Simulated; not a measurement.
# BrNC7H4, r2SCAN: a self-consistent calculation at fixed positions

Program: an electronic-structure code (development build), plane waves with its own PAW datasets. The cell is a known structure type with other elements put in, at an estimated volume, with no exact symmetry. It was generated, and needn't be a real material.

## Input

Lengths are in Å, energies in eV and positions fractional. Keys for the starting density, mixing and convergence are left out.

```yaml
crystal:
  lattice:
    - [4.83086732, 4.27699329, 0.00322341]
    - [4.80133754, -4.24409395, -0.03407258]
    - [0.0360784, -0.01795554, -4.16390686]
  atoms:
    - { symbol: Br, position: [0.265951, 0.276847, 0.991438] }
    - { symbol: "N", position: [0.588592, 0.590598, 0.166176] }
    - { symbol: C, position: [0.085755, 0.075941, 0.780167] }
    - { symbol: C, position: [0.149746, 0.883371, 0.706353] }
    - { symbol: C, position: [0.878901, 0.164512, 0.710629] }
    - { symbol: H, position: [0.310274, 0.82102, 0.786173] }
    - { symbol: H, position: [0.81901, 0.31665, 0.774752] }
    - { symbol: C, position: [0.046044, 0.75014, 0.576147] }
    - { symbol: C, position: [0.748169, 0.041665, 0.541282] }
    - { symbol: H, position: [0.09377, 0.59274, 0.49994] }
    - { symbol: H, position: [0.599934, 0.098018, 0.516327] }
    - { symbol: C, position: [0.827379, 0.816545, 0.455244] }
    - { symbol: C, position: [0.704961, 0.665366, 0.293775] }
kpoints:
  mp_grid: { grid: [3, 3, 4], shift: [0.0, 0.5, 0.5] }
magnetization:
  spin_polarized: false
scf:
  occupations: { method: gaussian, width: 0.0896 }
  lower_state_search: "off"
hamiltonian:
  pseudopotentials: { kind: paw }
  xc: r2scan
basis:
  ecutwfc: 500
```

## Result

- Free energy: -4999.4799 eV per cell, -384.5754 eV per atom (its zero depends on the PAW datasets)
- Energy extrapolated to zero smearing: -4999.4799 eV per cell
- Valence electrons: 44
- k-points at the start of the run: 18
- Spin: not polarised

Electrons near each atom are the smooth valence density's integral over a sphere (radii in Å: Br 1.40, N 1.02, C 1.06, H 0.66). The spheres may overlap, only waves up to 11 Å⁻¹ are summed, and the values aren't ionic charges.

| Atom | Electrons |
|---|---|
| Br 1 | 6.07 |
| N 2 | 5.47 |
| C 3 | 4.57 |
| C 4 | 5.12 |
| C 5 | 4.66 |
| H 6 | 0.84 |
| H 7 | 0.93 |
| C 8 | 4.76 |
| C 9 | 4.54 |
| H 10 | 0.89 |
| H 11 | 1.02 |
| C 12 | 4.35 |
| C 13 | 5.15 |

Long-wave Fourier components of the smooth valence density, as its integral over the cell times exp(-iG·r), in electrons:

| h k l | d, Å | Re | Im |
|---|---|---|---|
| 1 0 0 | 6.404 | 7.18 | 3.44 |
| 0 1 0 | 6.360 | 5.74 | 3.30 |
| 1 1 0 | 4.816 | 3.24 | -0.03 |
| 1 -1 0 | 4.260 | 11.6 | -0.81 |
| 0 0 1 | 4.164 | -4.89 | 5.48 |
| 0 1 1 | 3.507 | -0.43 | 2.68 |
| 1 0 1 | 3.493 | 0.42 | 2.35 |
| 1 0 -1 | 3.489 | -11.8 | -17.2 |
| 0 1 -1 | 3.461 | -11.0 | -16.9 |
| 2 0 0 | 3.202 | -5.20 | -5.63 |
| 0 2 0 | 3.180 | -4.49 | -5.59 |
| 1 1 1 | 3.168 | -3.70 | -0.34 |
| 1 1 -1 | 3.131 | -0.21 | -15.5 |
| 2 1 0 | 3.011 | 3.19 | 3.83 |

This state isn't known to be the ground state.
